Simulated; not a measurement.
# PrAs, r2SCAN: a self-consistent calculation at fixed positions

Program: an electronic-structure code (development build), plane waves with its own PAW datasets. The cell is a known structure type with other elements put in, at an estimated volume. It was generated, and needn't be a real material.

## Input

Lengths are in Å, energies in eV and positions fractional. Keys for the starting density, mixing and convergence are left out.

```yaml
crystal:
  lattice:
    - [0.0, 3.066342, 3.066342]
    - [3.066342, 0.0, 3.066342]
    - [3.066342, 3.066342, 0.0]
  atoms:
    - { symbol: Pr, position: [0.0, 0.0, 0.0] }
    - { symbol: As, position: [0.5, 0.5, 0.5] }
kpoints:
  mp_grid: { grid: [5, 5, 5], shift: [0.0, 0.0, 0.0] }
magnetization:
  spin_polarized: false
scf:
  occupations: { method: fermi_dirac }
  lower_state_search: standard
hamiltonian:
  pseudopotentials: { kind: paw }
  xc: r2scan
basis:
  ecutwfc: 500
```

## Result

- Free energy: -11815.3183 eV per cell, -5907.6591 eV per atom (its zero depends on the PAW datasets)
- Energy extrapolated to zero smearing: -11815.1477 eV per cell
- Valence electrons: 28
- k-points at the start of the run: 63 (the crystal's symmetry wasn't imposed)
- Spin: not polarised

Electrons near each atom are the smooth valence density's integral over a sphere (radii in Å: Pr 1.40, As 1.40). The spheres may overlap, only waves up to 11 Å⁻¹ are summed, and the values aren't ionic charges.

| Atom | Electrons |
|---|---|
| Pr 1 | 10.29 |
| As 2 | 14.18 |

Long-wave Fourier components of the smooth valence density, as its integral over the cell times exp(-iG·r), in electrons:

| h k l | d, Å | Re | Im |
|---|---|---|---|
| 0 0 1 | 3.541 | -4.40 | 0.00 |
| 0 1 0 | 3.541 | -4.39 | 0.00 |
| 1 0 0 | 3.541 | -4.40 | 0.00 |
| 1 1 1 | 3.541 | -4.40 | 0.00 |
| 0 1 1 | 3.066 | 16.0 | 0.00 |
| 1 0 1 | 3.066 | 16.0 | 0.00 |
| 1 1 0 | 3.066 | 16.0 | 0.00 |
| 0 1 -1 | 2.168 | 10.7 | 0.00 |
| 1 0 -1 | 2.168 | 10.7 | 0.00 |
| 1 1 2 | 2.168 | 10.7 | 0.00 |
| 1 2 1 | 2.168 | 10.7 | 0.00 |
| 1 -1 0 | 2.168 | 10.7 | 0.00 |
| 2 1 1 | 2.168 | 10.7 | 0.00 |
| 0 1 2 | 1.849 | -4.61 | 0.00 |

This state isn't known to be the ground state.
